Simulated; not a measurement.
# Np2O4, r2SCAN: a self-consistent calculation at fixed positions

Program: an electronic-structure code (development build), plane waves with its own PAW datasets. The cell is a known structure type with other elements put in, at an estimated volume. It was generated, and needn't be a real material.

## Input

Lengths are in Å, energies in eV and positions fractional. Keys for the starting density, mixing and convergence are left out.

```yaml
crystal:
  lattice:
    - [2.74600249, 2.74600249, 0.0]
    - [-2.74600249, 2.74600249, 0.0]
    - [0.0, 0.0, 5.49200498]
  atoms:
    - { symbol: Np, position: [0.0, 0.0, 0.0], spin: 3.0 }
    - { symbol: Np, position: [0.5, 0.5, 0.5], spin: 3.0 }
    - { symbol: O, position: [0.5, 0.0, 0.25] }
    - { symbol: O, position: [0.0, 0.5, 0.75] }
    - { symbol: O, position: [0.5, 0.0, 0.75] }
    - { symbol: O, position: [0.0, 0.5, 0.25] }
kpoints:
  mp_grid: { grid: [5, 5, 4], shift: [0.5, 0.5, 0.0] }
magnetization:
  spin_polarized: true
scf:
  occupations: { method: fermi_dirac }
hamiltonian:
  pseudopotentials: { kind: paw }
  xc: r2scan
basis:
  ecutwfc: 500
```

## Result

- Free energy: -31430.1268 eV per cell, -5238.3545 eV per atom (its zero depends on the PAW datasets)
- Energy extrapolated to zero smearing: -31430.1234 eV per cell
- Valence electrons: 54
- k-points at the start of the run: 51 (the crystal's symmetry wasn't imposed)
- Spin: collinear
- Total spin moment of the cell: about 6.0 μB

Electrons near each atom are the smooth valence density's integral over a sphere (radii in Å: Np 1.40, O 0.95). The spheres may overlap, only waves up to 11 Å⁻¹ are summed, and the values aren't ionic charges. The spin moments are the program's own, from other spheres that don't overlap.

| Atom | Electrons | Spin moment, μB |
|---|---|---|
| Np 1 | 12.00 | 2.71 |
| Np 2 | 12.00 | 2.71 |
| O 3 | 5.74 | -0.03 |
| O 4 | 5.74 | -0.03 |
| O 5 | 5.74 | -0.03 |
| O 6 | 5.74 | -0.03 |

Long-wave Fourier components of the smooth valence density, as the integral over the cell of the density times exp(-iG·r), in electrons:

| h k l | d, Å | Re | Im |
|---|---|---|---|
| 0 1 1 | 3.171 | 14.1 | 0.00 |
| 0 1 -1 | 3.171 | 14.1 | 0.00 |
| 1 0 1 | 3.171 | 14.1 | 0.00 |
| 1 0 -1 | 3.171 | 14.1 | 0.00 |
| 0 0 2 | 2.746 | -5.82 | 0.00 |
| 1 1 0 | 2.746 | -5.82 | 0.00 |
| 1 -1 0 | 2.746 | -5.82 | 0.00 |
| 0 2 0 | 1.942 | 17.0 | 0.00 |
| 1 1 2 | 1.942 | 17.0 | 0.00 |
| 1 1 -2 | 1.942 | 17.0 | 0.00 |
| 1 -1 2 | 1.942 | 17.0 | 0.00 |
| 1 -1 -2 | 1.942 | 17.0 | 0.00 |
| 2 0 0 | 1.942 | 17.0 | 0.00 |
| 0 1 3 | 1.656 | 2.90 | 0.00 |

This state isn't known to be the ground state. An open f shell has many self-consistent states, and a run often ends in a higher one.
